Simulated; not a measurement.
# In4AuCa2, r2SCAN: a self-consistent calculation at fixed positions

Program: an electronic-structure code (development build), plane waves with its own PAW datasets. The cell is a crystal's, with a point defect. It was generated, and needn't be a real material.

## Input

Lengths are in Å, energies in eV and positions fractional. Keys for the starting density, mixing and convergence are left out.

```yaml
crystal:
  lattice:
    - [4.636943, 0.000822, -0.001751]
    - [2.317504, -5.462224, -0.00122]
    - [0.002915, -0.000487, -7.720968]
  atoms:
    - { symbol: In, position: [0.364144, 0.33081, 0.955459] }
    - { symbol: In, position: [0.579351, 0.725263, 0.458506] }
    - { symbol: In, position: [0.612148, 0.700629, 0.019371] }
    - { symbol: In, position: [0.326093, 0.247374, 0.549387] }
    - { symbol: Au, position: [0.173938, 0.585845, 0.207537] }
    - { symbol: Ca, position: [0.086462, 0.821446, 0.766347] }
    - { symbol: Ca, position: [0.033068, 0.106655, 0.233921] }
kpoints:
  mp_grid: { grid: [4, 4, 3], shift: [0.0, 0.0, 0.5] }
magnetization:
  spin_polarized: false
scf:
  occupations: { method: fermi_dirac }
  lower_state_search: "off"
hamiltonian:
  pseudopotentials: { kind: paw }
  xc: r2scan
basis:
  ecutwfc: 500
```

## Result

- Free energy: -39255.8849 eV per cell, -5607.9836 eV per atom (its zero depends on the PAW datasets)
- Energy extrapolated to zero smearing: -39255.8415 eV per cell
- Valence electrons: 91
- k-points at the start of the run: 26
- Spin: not polarised

Electrons near each atom are the smooth valence density's integral over a sphere (radii in Å: In 1.40, Au 1.40, Ca 1.40). The spheres may overlap, only waves up to 11 Å⁻¹ are summed, and the values aren't ionic charges.

| Atom | Electrons |
|---|---|
| In 1 | 11.64 |
| In 2 | 11.41 |
| In 3 | 11.54 |
| In 4 | 11.39 |
| Au 5 | 18.02 |
| Ca 6 | 8.40 |
| Ca 7 | 8.42 |

Long-wave Fourier components of the smooth valence density, as its integral over the cell times exp(-iG·r), in electrons:

| h k l | d, Å | Re | Im |
|---|---|---|---|
| 0 0 1 | 7.721 | 6.83 | -14.6 |
| 0 1 0 | 5.463 | -14.4 | 11.4 |
| 0 1 1 | 4.460 | -3.21 | 12.7 |
| 0 1 -1 | 4.459 | -14.4 | -6.07 |
| 1 0 0 | 4.269 | -6.98 | -23.3 |
| 1 1 0 | 4.268 | -7.66 | 8.52 |
| 0 0 2 | 3.861 | 6.75 | -5.23 |
| 1 0 1 | 3.737 | -1.88 | -8.07 |
| 1 1 1 | 3.736 | 3.47 | 6.13 |
| 1 0 -1 | 3.735 | 5.74 | 6.04 |
| 1 1 -1 | 3.734 | 7.23 | 9.40 |
| 0 1 2 | 3.153 | -5.92 | -2.31 |
| 0 1 -2 | 3.152 | -2.69 | -7.94 |
| 1 -1 0 | 2.865 | 18.6 | 7.52 |

This state isn't known to be the ground state.
